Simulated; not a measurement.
# Cr3ClN, CAM-B3LYP: a self-consistent calculation at fixed positions

Program: an electronic-structure code (development build), plane waves with its own PAW datasets. The cell is a known structure type with other elements put in, at an estimated volume. It was generated, and needn't be a real material.

## Input

Lengths are in Å, energies in eV and positions fractional. Keys for the starting density, mixing and convergence are left out.

```yaml
crystal:
  lattice:
    - [4.128481, 0.0, 0.0]
    - [0.0, 4.128481, 0.0]
    - [0.0, 0.0, 4.128481]
  atoms:
    - { symbol: Cr, position: [0.0, 0.5, 0.5], spin: 3.0 }
    - { symbol: Cr, position: [0.5, 0.0, 0.5], spin: 3.0 }
    - { symbol: Cr, position: [0.5, 0.5, 0.0], spin: 3.0 }
    - { symbol: Cl, position: [0.0, 0.0, 0.0] }
    - { symbol: "N", position: [0.5, 0.5, 0.5] }
kpoints:
  mp_grid: { grid: [4, 4, 4], shift: [0, 0, 0] }
magnetization:
  spin_polarized: true
scf:
  occupations: { method: fermi_dirac }
hamiltonian:
  pseudopotentials: { kind: paw }
  xc: cam_b3lyp
basis:
  ecutwfc: 420
```

## Result

- Free energy: -11621.5114 eV per cell, -2324.3023 eV per atom (its zero depends on the PAW datasets)
- Energy extrapolated to zero smearing: -11621.5112 eV per cell
- Valence electrons: 54
- k-points at the start of the run: 10
- Spin: collinear
- Total spin moment of the cell: about 4.1 μB

Electrons near each atom are the smooth valence density's integral over a sphere (radii in Å: Cr 1.40, Cl 1.28, N 1.02). The spheres may overlap, only waves up to 11 Å⁻¹ are summed, and the values aren't ionic charges. The spin moments are the program's own, from other spheres that don't overlap.

| Atom | Electrons | Spin moment, μB |
|---|---|---|
| Cr 1 | 13.46 | -3.31 |
| Cr 2 | 13.44 | 3.34 |
| Cr 3 | 13.27 | 3.13 |
| Cl 4 | 6.29 | 0.06 |
| N 5 | 5.14 | 0.03 |

Long-wave Fourier components of the smooth valence density, as its integral over the cell times exp(-iG·r), in electrons:

| h k l | d, Å | Re | Im |
|---|---|---|---|
| 0 0 1 | 4.128 | -10.7 | 0.00 |
| 0 1 0 | 4.128 | -10.5 | 0.00 |
| 1 0 0 | 4.128 | -10.4 | 0.00 |
| 0 1 1 | 2.919 | -2.41 | 0.00 |
| 0 1 -1 | 2.919 | -2.41 | 0.00 |
| 1 0 1 | 2.919 | -2.37 | 0.00 |
| 1 0 -1 | 2.919 | -2.37 | 0.00 |
| 1 1 0 | 2.919 | -2.52 | 0.00 |
| 1 -1 0 | 2.919 | -2.52 | 0.00 |
| 1 1 1 | 2.384 | 23.6 | 0.00 |
| 1 1 -1 | 2.384 | 23.6 | 0.00 |
| 1 -1 1 | 2.384 | 23.6 | 0.00 |
| 1 -1 -1 | 2.384 | 23.6 | 0.00 |
| 0 0 2 | 2.064 | 24.7 | 0.00 |

This state isn't known to be the ground state. A hybrid can settle in a wrong state on a partly filled d or f shell, so these values are doubtful.
